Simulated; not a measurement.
# Ge2SiY4, LDA: a self-consistent calculation at fixed positions

Program: an electronic-structure code (development build), plane waves with its own PAW datasets. The cell is a known structure type with other elements put in, at an estimated volume, with no exact symmetry. It was generated, and needn't be a real material.

## Input

Lengths are in Å, energies in eV and positions fractional. Keys for the starting density, mixing and convergence are left out.

```yaml
crystal:
  lattice:
    - [5.47537222, -0.00571137, -0.01394778]
    - [-2.74263242, 4.74725365, -0.00639153]
    - [-2.75843005, 1.5631933, 7.57982331]
  atoms:
    - { symbol: Ge, position: [0.419973, 0.593841, 0.242954] }
    - { symbol: Ge, position: [0.266642, 0.732874, 0.796118] }
    - { symbol: Si, position: [0.142291, 0.874978, 0.379011] }
    - { symbol: "Y", position: [0.84827, 0.178367, 0.518881] }
    - { symbol: "Y", position: [0.709231, 0.281494, 0.10311] }
    - { symbol: "Y", position: [0.004246, 0.989097, 0.99682] }
    - { symbol: "Y", position: [0.517555, 0.455867, 0.6213] }
kpoints:
  mp_grid: { grid: [4, 4, 3], shift: [0.5, 0.0, 0.5] }
magnetization:
  spin_polarized: false
scf:
  occupations: { method: fermi_dirac }
  lower_state_search: "off"
hamiltonian:
  pseudopotentials: { kind: paw }
  xc: lda
basis:
  ecutwfc: 420
```

## Result

- Free energy: -24021.1257 eV per cell, -3431.5894 eV per atom (its zero depends on the PAW datasets)
- Energy extrapolated to zero smearing: -24020.9702 eV per cell
- Valence electrons: 76
- k-points at the start of the run: 24
- Spin: not polarised

Electrons near each atom are the smooth valence density's integral over a sphere (radii in Å: Ge 1.40, Si 1.40, Y 1.40). The spheres may overlap, only waves up to 11 Å⁻¹ are summed, and the values aren't ionic charges.

| Atom | Electrons |
|---|---|
| Ge 1 | 12.69 |
| Ge 2 | 12.55 |
| Si 3 | 2.91 |
| Y 4 | 8.92 |
| Y 5 | 8.87 |
| Y 6 | 8.86 |
| Y 7 | 8.86 |

Long-wave Fourier components of the smooth valence density, as its integral over the cell times exp(-iG·r), in electrons:

| h k l | d, Å | Re | Im |
|---|---|---|---|
| 0 0 1 | 7.577 | 2.66 | -0.71 |
| 0 1 0 | 4.649 | -7.26 | 3.93 |
| 1 -1 -1 | 4.648 | -7.81 | 2.38 |
| 1 0 0 | 4.632 | -7.51 | -4.97 |
| 1 0 -1 | 4.385 | -2.13 | -8.02 |
| 1 -1 0 | 4.378 | -2.21 | 10.2 |
| 0 1 1 | 4.370 | 0.57 | 9.03 |
| 0 0 2 | 3.789 | -4.92 | -7.29 |
| 0 1 -1 | 3.652 | 10.7 | 0.94 |
| 1 -1 -2 | 3.646 | 8.32 | -1.73 |
| 1 0 1 | 3.626 | 11.2 | 1.54 |
| 1 0 -2 | 3.292 | 4.87 | 11.6 |
| 1 -1 1 | 3.281 | 3.40 | -11.5 |
| 0 1 2 | 3.273 | 2.74 | -12.9 |

This state isn't known to be the ground state.
